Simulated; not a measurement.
# Co2Cl4, PBE: a self-consistent calculation at fixed positions

Program: an electronic-structure code (development build), plane waves with its own PAW datasets. The cell is strained, with displaced atoms. It was generated, and needn't be a real material.

## Input

Lengths are in Å, energies in eV and positions fractional. Keys for the starting density, mixing and convergence are left out.

```yaml
crystal:
  lattice:
    - [5.243523, 3.222459, 0.01838]
    - [-1.662138, 3.074018, -0.051532]
    - [-1.648061, 0.93589, 5.738882]
  atoms:
    - { symbol: Co, position: [0.00564, 0.997596, 0.982081] }
    - { symbol: Co, position: [0.473883, 0.476361, 0.977395] }
    - { symbol: Cl, position: [0.275144, 0.071412, 0.802105] }
    - { symbol: Cl, position: [0.779256, 0.576849, 0.786045] }
    - { symbol: Cl, position: [0.226005, 0.349229, 0.22417] }
    - { symbol: Cl, position: [0.679451, 0.885881, 0.232185] }
kpoints:
  mp_grid: { grid: [3, 5, 3], shift: [0.0, 0.5, 0.0] }
magnetization:
  spin_polarized: false
scf:
  occupations: { method: fermi_dirac }
  lower_state_search: "off"
hamiltonian:
  pseudopotentials: { kind: paw }
  xc: pbe
basis:
  ecutwfc: 420
```

## Result

- Free energy: -14572.0314 eV per cell, -2428.6719 eV per atom (its zero depends on the PAW datasets)
- Energy extrapolated to zero smearing: -14571.8668 eV per cell
- Valence electrons: 62
- k-points at the start of the run: 23
- Spin: not polarised

Electrons near each atom are the smooth valence density's integral over a sphere (radii in Å: Co 1.39, Cl 1.28). The spheres may overlap, only waves up to 11 Å⁻¹ are summed, and the values aren't ionic charges.

| Atom | Electrons |
|---|---|
| Co 1 | 16.57 |
| Co 2 | 16.68 |
| Cl 3 | 6.39 |
| Cl 4 | 6.24 |
| Cl 5 | 6.23 |
| Cl 6 | 6.17 |

Long-wave Fourier components of the smooth valence density, as its integral over the cell times exp(-iG·r), in electrons:

| h k l | d, Å | Re | Im |
|---|---|---|---|
| 1 0 0 | 6.058 | -1.30 | -3.56 |
| 0 0 1 | 5.766 | 35.3 | 3.49 |
| 1 0 -1 | 4.578 | 0.20 | -4.91 |
| 1 0 1 | 3.865 | 0.00 | -2.41 |
| 0 1 0 | 3.366 | 0.89 | -2.26 |
| 0 1 1 | 3.312 | 0.02 | -3.20 |
| 1 1 0 | 3.072 | 14.0 | 0.92 |
| 2 0 0 | 3.029 | 12.3 | 1.75 |
| 1 -1 -1 | 2.907 | 13.9 | -3.22 |
| 1 1 1 | 2.904 | 29.4 | 7.65 |
| 2 0 -1 | 2.889 | 27.3 | 0.92 |
| 0 0 2 | 2.883 | 12.1 | 7.88 |
| 1 -1 0 | 2.829 | 29.3 | -1.19 |
| 1 0 -2 | 2.792 | 0.23 | -1.97 |

This state isn't known to be the ground state.
